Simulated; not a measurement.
# Li6Ni2, PBE: a self-consistent calculation at fixed positions

Program: an electronic-structure code (development build), plane waves with its own PAW datasets. The cell is a known structure type with other elements put in, at an estimated volume. It was generated, and needn't be a real material.

## Input

Lengths are in Å, energies in eV and positions fractional. Keys for the starting density, mixing and convergence are left out.

```yaml
crystal:
  lattice:
    - [0.0, 3.671517, 0.0]
    - [3.671517, 0.0, 0.0]
    - [1.835758, 1.835758, -7.269847]
  atoms:
    - { symbol: Li, position: [0.75, 0.25, 0.5] }
    - { symbol: Li, position: [0.25, 0.75, 0.5] }
    - { symbol: Li, position: [0.5, 0.0, 0.0] }
    - { symbol: Li, position: [0.0, 0.5, 0.0] }
    - { symbol: Li, position: [0.3745, 0.3745, 0.251] }
    - { symbol: Li, position: [0.6255, 0.6255, 0.749] }
    - { symbol: Ni, position: [0.12465, 0.12465, 0.7507] }
    - { symbol: Ni, position: [0.87535, 0.87535, 0.2493] }
kpoints:
  mp_grid: { grid: [5, 5, 3], shift: [0.5, 0.5, 0.0] }
magnetization:
  spin_polarized: false
scf:
  occupations: { method: fermi_dirac }
  lower_state_search: "off"
hamiltonian:
  pseudopotentials: { kind: paw }
  xc: pbe
basis:
  ecutwfc: 420
```

## Result

- Free energy: -12906.6537 eV per cell, -1613.3317 eV per atom (its zero depends on the PAW datasets)
- Energy extrapolated to zero smearing: -12906.5951 eV per cell
- Valence electrons: 54
- k-points at the start of the run: 24
- Spin: not polarised

Electrons near each atom are the smooth valence density's integral over a sphere (radii in Å: Li 1.40, Ni 1.38). The spheres may overlap, only waves up to 11 Å⁻¹ are summed, and the values aren't ionic charges.

| Atom | Electrons |
|---|---|
| Li 1 | 2.98 |
| Li 2 | 2.98 |
| Li 3 | 2.99 |
| Li 4 | 2.99 |
| Li 5 | 2.98 |
| Li 6 | 2.98 |
| Ni 7 | 17.43 |
| Ni 8 | 17.43 |

Long-wave Fourier components of the smooth valence density, as its integral over the cell times exp(-iG·r), in electrons:

| h k l | d, Å | Re | Im |
|---|---|---|---|
| 0 0 1 | 7.270 | 0.11 | 0.00 |
| 0 0 2 | 3.635 | -25.5 | 0.00 |
| 0 1 0 | 3.560 | 17.9 | 0.00 |
| 0 1 1 | 3.560 | 17.9 | 0.00 |
| 1 0 0 | 3.560 | 17.9 | 0.00 |
| 1 0 1 | 3.560 | 17.9 | 0.00 |
| 0 1 2 | 2.927 | -16.2 | 0.00 |
| 0 1 -1 | 2.927 | -16.2 | 0.00 |
| 1 0 2 | 2.927 | -16.2 | 0.00 |
| 1 0 -1 | 2.927 | -16.2 | 0.00 |
| 1 -1 0 | 2.596 | 21.7 | 0.00 |
| 1 1 1 | 2.596 | 21.7 | 0.00 |
| 1 1 0 | 2.445 | 0.07 | 0.00 |
| 1 1 2 | 2.445 | 0.07 | 0.00 |

This state isn't known to be the ground state.
